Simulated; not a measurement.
# O2Np2I2, LDA with spin-orbit coupling: a self-consistent calculation at fixed positions

Program: an electronic-structure code (development build), plane waves with its own PAW datasets. The cell matches entry 4031410 of the Crystallography Open Database, at 1.032 times its volume per atom.

## Input

Lengths are in Å, energies in eV and positions fractional. Keys for the starting density, mixing and convergence are left out.

```yaml
crystal:
  lattice:
    - [4.093456, 0.0, 0.0]
    - [0.0, 4.093456, 0.0]
    - [0.0, 0.0, 9.289346]
  atoms:
    - { symbol: O, position: [0.0, 0.0, 0.0] }
    - { symbol: O, position: [0.5, 0.5, 0.0] }
    - { symbol: Np, position: [0.0, 0.5, 0.1311], spin: 3, spin_axis: [1.0, 0.0, 0.0] }
    - { symbol: Np, position: [0.5, 0.0, 0.8689], spin: 3, spin_axis: [1.0, 0.0, 0.0] }
    - { symbol: I, position: [0.0, 0.5, 0.6699] }
    - { symbol: I, position: [0.5, 0.0, 0.3301] }
kpoints:
  mp_grid: { grid: [5, 5, 2], shift: [0.5, 0.5, 0.0] }
magnetization:
  noncollinear: true
  spin_orbit: true
scf:
  occupations: { method: fermi_dirac }
hamiltonian:
  pseudopotentials: { kind: paw_fr }
  xc: lda
basis:
  ecutwfc: 420
```

## Result

- Free energy: -44367.6074 eV per cell, -7394.6012 eV per atom (its zero depends on the PAW datasets)
- Energy extrapolated to zero smearing: -44367.4235 eV per cell
- Valence electrons: 76
- k-points at the start of the run: 18
- Spin: spinor wavefunctions
- Total spin moment of the cell: about (7.3, 0.0, 0.0) μB

Electrons near each atom are the smooth valence density's integral over a sphere (radii in Å: O 0.95, Np 1.40, I 1.40). The spheres may overlap, only waves up to 11 Å⁻¹ are summed, and the values aren't ionic charges. The spin moments are the program's own, under a smooth weight round each atom that overlaps its neighbours', so an atom can show some of a neighbour's spin and they needn't add up to the total.

| Atom | Electrons | Spin moment (x, y, z), μB |
|---|---|---|
| O 1 | 5.66 | 0.12, 0.00, 0.00 |
| O 2 | 5.66 | 0.12, 0.00, 0.00 |
| Np 3 | 12.05 | 2.96, 0.00, 0.00 |
| Np 4 | 12.05 | 2.96, 0.00, 0.00 |
| I 5 | 15.10 | 0.00, 0.00, 0.00 |
| I 6 | 15.10 | 0.00, 0.00, 0.00 |

Long-wave Fourier components of the smooth valence density, as the integral over the cell of the density times exp(-iG·r), in electrons:

| h k l | d, Å | Re | Im |
|---|---|---|---|
| 0 0 1 | 9.289 | 14.6 | 0.00 |
| 0 0 2 | 4.645 | -5.10 | 0.00 |
| 0 1 1 | 3.746 | 0.00 | -8.48 |
| 0 1 -1 | 3.746 | 0.00 | 8.48 |
| 1 0 1 | 3.746 | 0.00 | 8.51 |
| 1 0 -1 | 3.746 | 0.00 | -8.51 |
| 0 0 3 | 3.096 | 19.0 | 0.00 |
| 0 1 2 | 3.071 | 0.00 | 31.1 |
| 0 1 -2 | 3.071 | 0.00 | -31.1 |
| 1 0 2 | 3.071 | 0.00 | -31.1 |
| 1 0 -2 | 3.071 | 0.00 | 31.1 |
| 1 1 0 | 2.894 | -23.3 | 0.00 |
| 1 -1 0 | 2.894 | -23.3 | 0.00 |
| 1 1 1 | 2.764 | 9.55 | 0.00 |

This state isn't known to be the ground state. An open f shell has many self-consistent states, and a run often ends in a higher one.
